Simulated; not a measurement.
# Ru4Nd2, PBE: a self-consistent calculation at fixed positions

Program: an electronic-structure code (development build), plane waves with its own PAW datasets. The cell matches entry 1538953 of the Crystallography Open Database, at 0.963 times its volume per atom.

## Input

Lengths are in Å, energies in eV and positions fractional. Keys for the starting density, mixing and convergence are left out.

```yaml
crystal:
  lattice:
    - [0.0, 3.75677864, 3.75677864]
    - [3.75677864, 0.0, 3.75677864]
    - [3.75677864, 3.75677864, 0.0]
  atoms:
    - { symbol: Ru, position: [0.625, 0.625, 0.625] }
    - { symbol: Ru, position: [0.125, 0.625, 0.625] }
    - { symbol: Ru, position: [0.625, 0.625, 0.125] }
    - { symbol: Ru, position: [0.625, 0.125, 0.625] }
    - { symbol: Nd, position: [0.0, 0.0, 0.0] }
    - { symbol: Nd, position: [0.25, 0.25, 0.25] }
kpoints:
  mp_grid: { grid: [4, 4, 4], shift: [0.0, 0.0, 0.0] }
magnetization:
  spin_polarized: true
scf:
  occupations: { method: fermi_dirac, width: 0.0198 }
hamiltonian:
  pseudopotentials: { kind: paw }
  xc: pbe
basis:
  ecutwfc: 420
```

## Result

- Free energy: -38177.3837 eV per cell, -6362.8973 eV per atom (its zero depends on the PAW datasets)
- Energy extrapolated to zero smearing: -38177.3796 eV per cell
- Valence electrons: 92
- k-points at the start of the run: 36 (the crystal's symmetry wasn't imposed)
- Spin: collinear
- Total spin moment of the cell: about -5.2 μB

Electrons near each atom are the smooth valence density's integral over a sphere (radii in Å: Ru 1.40, Nd 1.40). The spheres may overlap, only waves up to 11 Å⁻¹ are summed, and the values aren't ionic charges. The spin moments are the program's own, from other spheres that don't overlap.

| Atom | Electrons | Spin moment, μB |
|---|---|---|
| Ru 1 | 15.30 | 0.32 |
| Ru 2 | 15.30 | 0.27 |
| Ru 3 | 15.30 | 0.32 |
| Ru 4 | 15.30 | 0.32 |
| Nd 5 | 11.73 | -3.06 |
| Nd 6 | 11.73 | -3.06 |

Long-wave Fourier components of the smooth valence density, as its integral over the cell times exp(-iG·r), in electrons:

| h k l | d, Å | Re | Im |
|---|---|---|---|
| 0 0 1 | 4.338 | -8.13 | 8.13 |
| 0 1 0 | 4.338 | -8.13 | 8.13 |
| 1 0 0 | 4.338 | -8.12 | 8.12 |
| 1 1 1 | 4.338 | -8.13 | -8.13 |
| 0 1 -1 | 2.656 | 10.9 | 0.00 |
| 1 0 -1 | 2.656 | 10.9 | 0.00 |
| 1 1 2 | 2.656 | 10.9 | 0.00 |
| 1 -1 0 | 2.656 | 10.9 | 0.00 |
| 1 2 1 | 2.656 | 10.9 | 0.00 |
| 2 1 1 | 2.656 | 10.9 | 0.00 |
| 0 1 2 | 2.265 | 14.1 | 14.1 |
| 0 2 1 | 2.265 | 14.1 | 14.1 |
| 1 0 2 | 2.265 | 14.1 | 14.1 |
| 1 1 -1 | 2.265 | 14.1 | -14.1 |

This state isn't known to be the ground state. An open f shell has many self-consistent states, and a run often ends in a higher one.
